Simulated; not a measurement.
# Ti4Eu2Li2, PBE: a self-consistent calculation at fixed positions

Program: an electronic-structure code (development build), plane waves with its own PAW datasets. The cell is a known structure type with other elements put in, at an estimated volume. It was generated, and needn't be a real material.

## Input

Lengths are in Å, energies in eV and positions fractional. Keys for the starting density, mixing and convergence are left out.

```yaml
crystal:
  lattice:
    - [4.05290811, 0.0, 0.0]
    - [2.02645455, -8.23711431, 0.0]
    - [0.0, 0.0, -4.12493989]
  atoms:
    - { symbol: Ti, position: [0.459, 0.082, 0.75], spin: 1.0 }
    - { symbol: Ti, position: [0.541, 0.918, 0.25], spin: -1.0 }
    - { symbol: Eu, position: [0.099, 0.802, 0.75], spin: 7.0 }
    - { symbol: Eu, position: [0.901, 0.198, 0.25], spin: -7.0 }
    - { symbol: Ti, position: [0.754, 0.492, 0.75], spin: 1.0 }
    - { symbol: Ti, position: [0.246, 0.508, 0.25], spin: -1.0 }
    - { symbol: Li, position: [0.316, 0.368, 0.75] }
    - { symbol: Li, position: [0.684, 0.632, 0.25] }
kpoints:
  mp_grid: { grid: [5, 3, 5], shift: [0.5, 0.0, 0.0] }
magnetization:
  spin_polarized: true
scf:
  occupations: { method: fermi_dirac }
hamiltonian:
  pseudopotentials: { kind: paw }
  xc: pbe
basis:
  ecutwfc: 420
```

## Result

- Free energy: -27933.7512 eV per cell, -3491.7189 eV per atom (its zero depends on the PAW datasets)
- Energy extrapolated to zero smearing: -27933.5482 eV per cell
- Valence electrons: 88
- k-points at the start of the run: 24
- Spin: collinear
- Total spin moment of the cell: about 0.0 μB

Electrons near each atom are the smooth valence density's integral over a sphere (radii in Å: Ti 1.40, Eu 1.40, Li 1.40). The spheres may overlap, only waves up to 11 Å⁻¹ are summed, and the values aren't ionic charges. The spin moments are the program's own, from other spheres that don't overlap.

| Atom | Electrons | Spin moment, μB |
|---|---|---|
| Ti 1 | 11.13 | -0.01 |
| Ti 2 | 11.13 | 0.01 |
| Eu 3 | 14.99 | 6.54 |
| Eu 4 | 14.99 | -6.54 |
| Ti 5 | 11.01 | -0.03 |
| Ti 6 | 11.01 | 0.03 |
| Li 7 | 3.71 | 0.00 |
| Li 8 | 3.71 | 0.00 |

Long-wave Fourier components of the smooth valence density, as its integral over the cell times exp(-iG·r), in electrons:

| h k l | d, Å | Re | Im |
|---|---|---|---|
| 0 1 0 | 8.237 | 3.37 | 0.00 |
| 0 2 0 | 4.119 | 7.48 | 0.00 |
| 1 1 0 | 3.936 | 0.97 | 0.00 |
| 1 0 0 | 3.936 | 0.97 | 0.00 |
| 0 1 1 | 3.688 | -9.30 | 0.00 |
| 0 1 -1 | 3.688 | 9.30 | 0.00 |
| 1 2 0 | 3.261 | -14.6 | 0.00 |
| 1 -1 0 | 3.261 | -14.6 | 0.00 |
| 0 2 1 | 2.914 | -4.40 | 0.00 |
| 0 2 -1 | 2.914 | 4.40 | 0.00 |
| 1 0 1 | 2.848 | 3.74 | 0.00 |
| 1 0 -1 | 2.848 | -3.74 | 0.00 |
| 1 1 1 | 2.848 | -3.74 | 0.00 |
| 1 1 -1 | 2.848 | 3.74 | 0.00 |

This state isn't known to be the ground state.
